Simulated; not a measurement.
# SBr4Mn, r2SCAN: a self-consistent calculation at fixed positions

Program: an electronic-structure code (development build), plane waves with its own PAW datasets. The cell is a known structure type with other elements put in, at an estimated volume. It was generated, and needn't be a real material.

## Input

Lengths are in Å, energies in eV and positions fractional. Keys for the starting density, mixing and convergence are left out.

```yaml
crystal:
  lattice:
    - [0.0, 4.83816848, 4.83816848]
    - [4.83816848, 0.0, 4.83816848]
    - [4.83816848, 4.83816848, 0.0]
  atoms:
    - { symbol: S, position: [0.0, 0.0, 0.0] }
    - { symbol: Br, position: [0.88, 0.88, 0.88] }
    - { symbol: Br, position: [0.88, 0.88, 0.36] }
    - { symbol: Br, position: [0.36, 0.88, 0.88] }
    - { symbol: Br, position: [0.88, 0.36, 0.88] }
    - { symbol: Mn, position: [0.75, 0.75, 0.75] }
kpoints:
  mp_grid: { grid: [3, 3, 3], shift: [0.0, 0.0, 0.0] }
magnetization:
  spin_polarized: false
scf:
  occupations: { method: fermi_dirac }
  lower_state_search: "off"
hamiltonian:
  pseudopotentials: { kind: paw }
  xc: r2scan
basis:
  ecutwfc: 500
```

## Result

- Free energy: -15971.7174 eV per cell, -2661.9529 eV per atom (its zero depends on the PAW datasets)
- Energy extrapolated to zero smearing: -15971.6308 eV per cell
- Valence electrons: 49
- k-points at the start of the run: 4
- Spin: not polarised

Electrons near each atom are the smooth valence density's integral over a sphere (radii in Å: S 1.32, Br 1.40, Mn 1.40). The spheres may overlap, only waves up to 11 Å⁻¹ are summed, and the values aren't ionic charges.

| Atom | Electrons |
|---|---|
| S 1 | 6.69 |
| Br 2 | 6.66 |
| Br 3 | 6.66 |
| Br 4 | 6.66 |
| Br 5 | 6.66 |
| Mn 6 | 15.41 |

Long-wave Fourier components of the smooth valence density, as its integral over the cell times exp(-iG·r), in electrons:

| h k l | d, Å | Re | Im |
|---|---|---|---|
| 0 0 1 | 5.587 | 12.9 | 20.2 |
| 0 1 0 | 5.587 | 12.9 | 20.2 |
| 1 0 0 | 5.587 | 12.9 | 20.2 |
| 1 1 1 | 5.587 | 12.9 | -20.2 |
| 0 1 1 | 4.838 | -7.37 | 0.00 |
| 1 0 1 | 4.838 | -7.37 | 0.00 |
| 1 1 0 | 4.838 | -7.37 | 0.00 |
| 0 1 -1 | 3.421 | 14.3 | 0.00 |
| 1 0 -1 | 3.421 | 14.3 | 0.00 |
| 1 1 2 | 3.421 | 14.3 | 0.00 |
| 1 2 1 | 3.421 | 14.3 | 0.00 |
| 1 -1 0 | 3.421 | 14.3 | 0.00 |
| 2 1 1 | 3.421 | 14.3 | 0.00 |
| 0 1 2 | 2.917 | -1.26 | -6.41 |

This state isn't known to be the ground state.
